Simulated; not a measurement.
# Nd4Se8Rh2, r2SCAN: a self-consistent calculation at fixed positions

Program: an electronic-structure code (development build), plane waves with its own PAW datasets. The cell is a known structure type with other elements put in, at an estimated volume. It was generated, and needn't be a real material.

## Input

Lengths are in Å, energies in eV and positions fractional. Keys for the starting density, mixing and convergence are left out.

```yaml
crystal:
  lattice:
    - [6.732013, 0.0, 0.0]
    - [0.0, 6.819687, 0.0]
    - [-2.525392, 0.0, 7.717325]
  atoms:
    - { symbol: Nd, position: [0.72384, 0.2231, 0.05514] }
    - { symbol: Nd, position: [0.27616, 0.7231, 0.94486] }
    - { symbol: Nd, position: [0.75544, 0.2138, 0.56422] }
    - { symbol: Nd, position: [0.24456, 0.7138, 0.43578] }
    - { symbol: Se, position: [0.0807, 0.2748, 0.382] }
    - { symbol: Se, position: [0.9193, 0.7748, 0.618] }
    - { symbol: Se, position: [0.0895, 0.2885, 0.9136] }
    - { symbol: Se, position: [0.9105, 0.7885, 0.0864] }
    - { symbol: Se, position: [0.5175, 0.491, 0.2636] }
    - { symbol: Se, position: [0.4825, 0.991, 0.7364] }
    - { symbol: Rh, position: [0.2725, 0.25, 0.1968] }
    - { symbol: Rh, position: [0.7275, 0.75, 0.8032] }
    - { symbol: Se, position: [0.4795, 0.9801, 0.2524] }
    - { symbol: Se, position: [0.5205, 0.4801, 0.7476] }
kpoints:
  mp_grid: { grid: [3, 3, 3], shift: [0.5, 0.5, 0.0] }
magnetization:
  spin_polarized: false
scf:
  occupations: { method: gaussian, width: 0.093 }
  lower_state_search: standard
hamiltonian:
  pseudopotentials: { kind: paw }
  xc: r2scan
basis:
  ecutwfc: 500
```

## Result

- Free energy: -86043.7530 eV per cell, -6145.9824 eV per atom (its zero depends on the PAW datasets)
- Energy extrapolated to zero smearing: -86043.5918 eV per cell
- Valence electrons: 218
- k-points at the start of the run: 10
- Spin: not polarised

Electrons near each atom are the smooth valence density's integral over a sphere (radii in Å: Nd 1.40, Se 1.40, Rh 1.40). The spheres may overlap, only waves up to 11 Å⁻¹ are summed, and the values aren't ionic charges.

| Atom | Electrons |
|---|---|
| Nd 1 | 11.45 |
| Nd 2 | 11.45 |
| Nd 3 | 11.45 |
| Nd 4 | 11.45 |
| Se 5 | 15.24 |
| Se 6 | 15.24 |
| Se 7 | 15.22 |
| Se 8 | 15.22 |
| Se 9 | 15.27 |
| Se 10 | 15.27 |
| Rh 11 | 16.80 |
| Rh 12 | 16.80 |
| Se 13 | 15.29 |
| Se 14 | 15.29 |

Long-wave Fourier components of the smooth valence density, as its integral over the cell times exp(-iG·r), in electrons:

| h k l | d, Å | Re | Im |
|---|---|---|---|
| 0 0 1 | 7.717 | 11.4 | 0.00 |
| 1 0 0 | 6.398 | -14.8 | 0.00 |
| 1 0 -1 | 5.911 | 30.8 | 0.00 |
| 0 1 1 | 5.110 | -28.7 | 0.19 |
| 0 1 -1 | 5.110 | 28.7 | -0.19 |
| 1 1 0 | 4.666 | -15.8 | 6.74 |
| 1 -1 0 | 4.666 | 15.8 | 6.74 |
| 1 1 -1 | 4.467 | -9.67 | 0.98 |
| 1 -1 -1 | 4.467 | 9.67 | 0.98 |
| 1 0 1 | 4.311 | -27.8 | 0.00 |
| 1 0 -2 | 3.881 | 31.5 | 0.00 |
| 0 0 2 | 3.859 | -31.1 | 0.00 |
| 1 1 1 | 3.644 | -11.0 | 0.53 |
| 1 -1 1 | 3.644 | 11.0 | 0.53 |

This state isn't known to be the ground state.
